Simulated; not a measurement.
# Tl4Si2Cl8, r2SCAN: a self-consistent calculation at fixed positions

Program: an electronic-structure code (development build), plane waves with its own PAW datasets. The cell is a known structure type with other elements put in, at an estimated volume. It was generated, and needn't be a real material.

## Input

Lengths are in Å, energies in eV and positions fractional. Keys for the starting density, mixing and convergence are left out.

```yaml
crystal:
  lattice:
    - [-4.618799, 4.618799, 4.260733]
    - [4.618799, -4.618799, 4.260733]
    - [4.618799, 4.618799, -4.260733]
  atoms:
    - { symbol: Tl, position: [0.375, 0.282, 0.407] }
    - { symbol: Tl, position: [0.718, 0.125, 0.093] }
    - { symbol: Tl, position: [0.875, 0.968, 0.593] }
    - { symbol: Tl, position: [0.032, 0.625, 0.907] }
    - { symbol: Si, position: [0.5, 0.5, 0.0] }
    - { symbol: Si, position: [0.25, 0.75, 0.5] }
    - { symbol: Cl, position: [0.6266, 0.4455, 0.7969] }
    - { symbol: Cl, position: [0.5545, 0.3514, 0.1811] }
    - { symbol: Cl, position: [0.6486, 0.8297, 0.2031] }
    - { symbol: Cl, position: [0.1703, 0.3734, 0.8189] }
    - { symbol: Cl, position: [0.1234, 0.4203, 0.3189] }
    - { symbol: Cl, position: [0.1955, 0.8766, 0.2969] }
    - { symbol: Cl, position: [0.1014, 0.8045, 0.6811] }
    - { symbol: Cl, position: [0.5797, 0.8986, 0.7031] }
kpoints:
  mp_grid: { grid: [3, 3, 3], shift: [0.5, 0.5, 0.5] }
magnetization:
  spin_polarized: false
scf:
  occupations: { method: fermi_dirac, width: 0.0724 }
  lower_state_search: "off"
hamiltonian:
  pseudopotentials: { kind: paw }
  xc: r2scan
basis:
  ecutwfc: 500
```

## Result

- Free energy: -55781.0633 eV per cell, -3984.3617 eV per atom (its zero depends on the PAW datasets)
- Energy extrapolated to zero smearing: -55781.0466 eV per cell
- Valence electrons: 116
- k-points at the start of the run: 6
- Spin: not polarised

Electrons near each atom are the smooth valence density's integral over a sphere (radii in Å: Tl 1.40, Si 1.40, Cl 1.28). The spheres may overlap, only waves up to 11 Å⁻¹ are summed, and the values aren't ionic charges.

| Atom | Electrons |
|---|---|
| Tl 1 | 11.41 |
| Tl 2 | 11.41 |
| Tl 3 | 11.41 |
| Tl 4 | 11.41 |
| Si 5 | 4.02 |
| Si 6 | 4.02 |
| Cl 7 | 6.41 |
| Cl 8 | 6.41 |
| Cl 9 | 6.41 |
| Cl 10 | 6.41 |
| Cl 11 | 6.41 |
| Cl 12 | 6.41 |
| Cl 13 | 6.41 |
| Cl 14 | 6.41 |

Long-wave Fourier components of the smooth valence density, as its integral over the cell times exp(-iG·r), in electrons:

| h k l | d, Å | Re | Im |
|---|---|---|---|
| 0 1 0 | 6.263 | 1.07 | -1.07 |
| 0 1 -1 | 6.263 | 1.07 | 1.07 |
| 1 0 0 | 6.263 | 1.07 | 1.07 |
| 1 0 -1 | 6.263 | 1.07 | -1.07 |
| 1 -1 1 | 4.619 | -17.4 | 0.00 |
| 1 -1 -1 | 4.619 | -17.4 | 0.00 |
| 2 -1 -1 | 3.717 | -3.12 | -23.6 |
| 0 1 1 | 3.717 | -23.6 | -3.12 |
| 0 1 -2 | 3.717 | -3.12 | 23.6 |
| 1 0 1 | 3.717 | -3.12 | 23.6 |
| 1 0 -2 | 3.717 | -23.6 | -3.12 |
| 1 -2 0 | 3.717 | -3.12 | 23.6 |
| 1 -2 1 | 3.717 | -23.6 | -3.12 |
| 2 -1 0 | 3.717 | -23.6 | 3.12 |

This state isn't known to be the ground state.
